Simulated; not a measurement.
# Au2I6Cs2, PBE: a self-consistent calculation at fixed positions

Program: an electronic-structure code (development build), plane waves with its own PAW datasets. The cell is strained, with displaced atoms. It was generated, and needn't be a real material.

## Input

Lengths are in Å, energies in eV and positions fractional. Keys for the starting density, mixing and convergence are left out.

```yaml
crystal:
  lattice:
    - [0.035026, 8.335986, -0.140489]
    - [8.259636, 0.035026, 0.120936]
    - [4.059067, 4.288041, -6.037735]
  atoms:
    - { symbol: Au, position: [0.009686, 0.008833, 4.5e-05] }
    - { symbol: Au, position: [0.496804, 0.485549, 0.010605] }
    - { symbol: I, position: [0.223757, 0.21857, 0.015231] }
    - { symbol: I, position: [0.222931, 0.777716, 0.991539] }
    - { symbol: I, position: [0.786531, 0.776453, 0.992685] }
    - { symbol: I, position: [0.77131, 0.225837, 0.9932] }
    - { symbol: I, position: [0.717488, 0.704473, 0.579854] }
    - { symbol: I, position: [0.290661, 0.290881, 0.419174] }
    - { symbol: Cs, position: [0.761299, 0.237948, 0.499756] }
    - { symbol: Cs, position: [0.260114, 0.748232, 0.491756] }
kpoints:
  mp_grid: { grid: [3, 3, 3], shift: [0.5, 0.0, 0.5] }
magnetization:
  spin_polarized: false
scf:
  occupations: { method: fermi_dirac }
  lower_state_search: "off"
hamiltonian:
  pseudopotentials: { kind: paw }
  xc: pbe
basis:
  ecutwfc: 420
```

## Result

- Free energy: -82724.5813 eV per cell, -8272.4581 eV per atom (its zero depends on the PAW datasets)
- Energy extrapolated to zero smearing: -82724.5771 eV per cell
- Valence electrons: 158
- k-points at the start of the run: 14
- Spin: not polarised

Electrons near each atom are the smooth valence density's integral over a sphere (radii in Å: Au 1.40, I 1.40, Cs 1.40). The spheres may overlap, only waves up to 11 Å⁻¹ are summed, and the values aren't ionic charges.

| Atom | Electrons |
|---|---|
| Au 1 | 17.91 |
| Au 2 | 17.90 |
| I 3 | 15.12 |
| I 4 | 15.11 |
| I 5 | 15.07 |
| I 6 | 15.10 |
| I 7 | 15.13 |
| I 8 | 15.19 |
| Cs 9 | 6.67 |
| Cs 10 | 6.67 |

Long-wave Fourier components of the smooth valence density, as the integral over the cell of the density times exp(-iG·r), in electrons:

| h k l | d, Å | Re | Im |
|---|---|---|---|
| 1 0 1 | 6.965 | -0.15 | 0.06 |
| 0 1 0 | 6.906 | 2.73 | -2.55 |
| 1 0 0 | 6.746 | 3.59 | -1.29 |
| 0 1 1 | 6.719 | 0.93 | -1.34 |
| 0 0 1 | 6.023 | 53.1 | -0.86 |
| 1 1 1 | 5.892 | 50.6 | 1.30 |
| 1 -1 0 | 5.838 | 50.7 | -3.21 |
| 1 -1 1 | 4.289 | 18.4 | -5.88 |
| 1 1 2 | 4.218 | 17.1 | 2.62 |
| 1 1 0 | 4.206 | 18.1 | 0.49 |
| 2 0 1 | 4.166 | 15.8 | -4.29 |
| 0 2 1 | 4.128 | 15.3 | 1.20 |
| 1 -1 -1 | 4.101 | 16.7 | -0.58 |
| 1 0 2 | 3.667 | 22.2 | 0.71 |

This state isn't known to be the ground state.
